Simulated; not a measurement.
# Zn13Co, r2SCAN: a self-consistent calculation at fixed positions

Program: an electronic-structure code (development build), plane waves with its own PAW datasets. The cell is strained, with displaced atoms. It was generated, and needn't be a real material.

## Input

Lengths are in Å, energies in eV and positions fractional. Keys for the starting density, mixing and convergence are left out.

```yaml
crystal:
  lattice:
    - [3.824252, 3.834121, 4.085568]
    - [3.828465, -3.957569, 4.19803]
    - [2.995943, 0.058005, -4.026906]
  atoms:
    - { symbol: Zn, position: [0.367232, 0.800973, 0.327116] }
    - { symbol: Zn, position: [0.197254, 0.583583, 0.676919] }
    - { symbol: Zn, position: [0.620423, 0.23194, 0.728919] }
    - { symbol: Zn, position: [0.77239, 0.387428, 0.312239] }
    - { symbol: Co, position: [0.992358, 0.001973, 0.501449] }
    - { symbol: Zn, position: [0.366464, 0.984571, 0.773296] }
    - { symbol: Zn, position: [0.029209, 0.591716, 0.111347] }
    - { symbol: Zn, position: [0.668007, 0.992718, 0.162479] }
    - { symbol: Zn, position: [0.941401, 0.368292, 0.854278] }
    - { symbol: Zn, position: [0.242557, 0.203399, 0.355409] }
    - { symbol: Zn, position: [0.771671, 0.812494, 0.622256] }
    - { symbol: Zn, position: [0.591352, 0.649224, 0.955401] }
    - { symbol: Zn, position: [0.355824, 0.424977, 0.066598] }
    - { symbol: Zn, position: [0.985094, 0.006252, 0.990106] }
kpoints:
  mp_grid: { grid: [3, 3, 4], shift: [0.0, 0.5, 0.0] }
magnetization:
  spin_polarized: false
scf:
  occupations: { method: fermi_dirac }
  lower_state_search: "off"
hamiltonian:
  pseudopotentials: { kind: paw }
  xc: r2scan
basis:
  ecutwfc: 500
```

## Result

- Free energy: -48362.6965 eV per cell, -3454.4783 eV per atom (its zero depends on the PAW datasets)
- Energy extrapolated to zero smearing: -48362.6398 eV per cell
- Valence electrons: 173
- k-points at the start of the run: 19
- Spin: not polarised

Electrons near each atom are the smooth valence density's integral over a sphere (radii in Å: Zn 1.40, Co 1.39). The spheres may overlap, only waves up to 11 Å⁻¹ are summed, and the values aren't ionic charges.

| Atom | Electrons |
|---|---|
| Zn 1 | 11.34 |
| Zn 2 | 11.19 |
| Zn 3 | 11.24 |
| Zn 4 | 11.12 |
| Co 5 | 16.58 |
| Zn 6 | 11.35 |
| Zn 7 | 11.77 |
| Zn 8 | 11.31 |
| Zn 9 | 11.62 |
| Zn 10 | 11.19 |
| Zn 11 | 11.26 |
| Zn 12 | 11.39 |
| Zn 13 | 11.61 |
| Zn 14 | 11.42 |

Long-wave Fourier components of the smooth valence density, as its integral over the cell times exp(-iG·r), in electrons:

| h k l | d, Å | Re | Im |
|---|---|---|---|
| 0 1 0 | 6.428 | 10.1 | 0.22 |
| 1 0 0 | 6.319 | 10.8 | 2.23 |
| 1 1 0 | 5.542 | 5.39 | 1.35 |
| 0 0 1 | 4.933 | 7.17 | 2.24 |
| 0 1 -1 | 4.167 | -20.0 | -2.21 |
| 1 1 -1 | 4.075 | -3.14 | 2.11 |
| 1 0 -1 | 4.069 | -3.43 | 3.84 |
| 1 -1 0 | 3.895 | 0.56 | 9.98 |
| 1 0 1 | 3.730 | -11.8 | 4.71 |
| 0 1 1 | 3.700 | -22.1 | 1.81 |
| 1 1 1 | 3.388 | -11.4 | 2.61 |
| 1 2 0 | 3.361 | 9.88 | -8.56 |
| 2 1 0 | 3.315 | 11.6 | 9.23 |
| 0 2 0 | 3.214 | 21.2 | 6.65 |

This state isn't known to be the ground state.
